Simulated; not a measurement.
# Sb2CeRh2, PBE: a self-consistent calculation at fixed positions

Program: an electronic-structure code (development build), plane waves with its own PAW datasets. The cell is a known structure type with other elements put in, at an estimated volume. It was generated, and needn't be a real material.

## Input

Lengths are in Å, energies in eV and positions fractional. Keys for the starting density, mixing and convergence are left out.

```yaml
crystal:
  lattice:
    - [0.0, 4.456646, 0.0]
    - [4.456646, 0.0, 0.0]
    - [2.228323, 2.228323, -5.053654]
  atoms:
    - { symbol: Sb, position: [0.375, 0.375, 0.25] }
    - { symbol: Sb, position: [0.625, 0.625, 0.75] }
    - { symbol: Ce, position: [0.0, 0.0, 0.0] }
    - { symbol: Rh, position: [0.75, 0.25, 0.5] }
    - { symbol: Rh, position: [0.25, 0.75, 0.5] }
kpoints:
  mp_grid: { grid: [5, 5, 4], shift: [0.0, 0.0, 0.0] }
magnetization:
  spin_polarized: false
scf:
  occupations: { method: fermi_dirac }
  lower_state_search: "off"
hamiltonian:
  pseudopotentials: { kind: paw }
  xc: pbe
basis:
  ecutwfc: 420
```

## Result

- Free energy: -32353.0601 eV per cell, -6470.6120 eV per atom (its zero depends on the PAW datasets)
- Energy extrapolated to zero smearing: -32352.9182 eV per cell
- Valence electrons: 76
- k-points at the start of the run: 33
- Spin: not polarised

Electrons near each atom are the smooth valence density's integral over a sphere (radii in Å: Sb 1.40, Ce 1.40, Rh 1.40). The spheres may overlap, only waves up to 11 Å⁻¹ are summed, and the values aren't ionic charges.

| Atom | Electrons |
|---|---|
| Sb 1 | 13.56 |
| Sb 2 | 13.56 |
| Ce 3 | 9.29 |
| Rh 4 | 16.50 |
| Rh 5 | 16.50 |

Long-wave Fourier components of the smooth valence density, as its integral over the cell times exp(-iG·r), in electrons:

| h k l | d, Å | Re | Im |
|---|---|---|---|
| 0 0 1 | 5.054 | -20.4 | 0.00 |
| 0 1 0 | 4.078 | -8.62 | 0.00 |
| 0 1 1 | 4.078 | -8.62 | 0.00 |
| 1 0 0 | 4.078 | -8.62 | 0.00 |
| 1 0 1 | 4.078 | -8.62 | 0.00 |
| 1 1 1 | 3.151 | 0.91 | 0.00 |
| 1 -1 0 | 3.151 | 0.91 | 0.00 |
| 0 1 2 | 2.688 | 15.0 | 0.00 |
| 0 1 -1 | 2.688 | 15.0 | 0.00 |
| 1 0 2 | 2.688 | 15.0 | 0.00 |
| 1 0 -1 | 2.688 | 15.0 | 0.00 |
| 1 1 0 | 2.674 | 23.0 | 0.00 |
| 1 1 2 | 2.674 | 23.0 | 0.00 |
| 1 -1 1 | 2.674 | 23.0 | 0.00 |

This state isn't known to be the ground state.
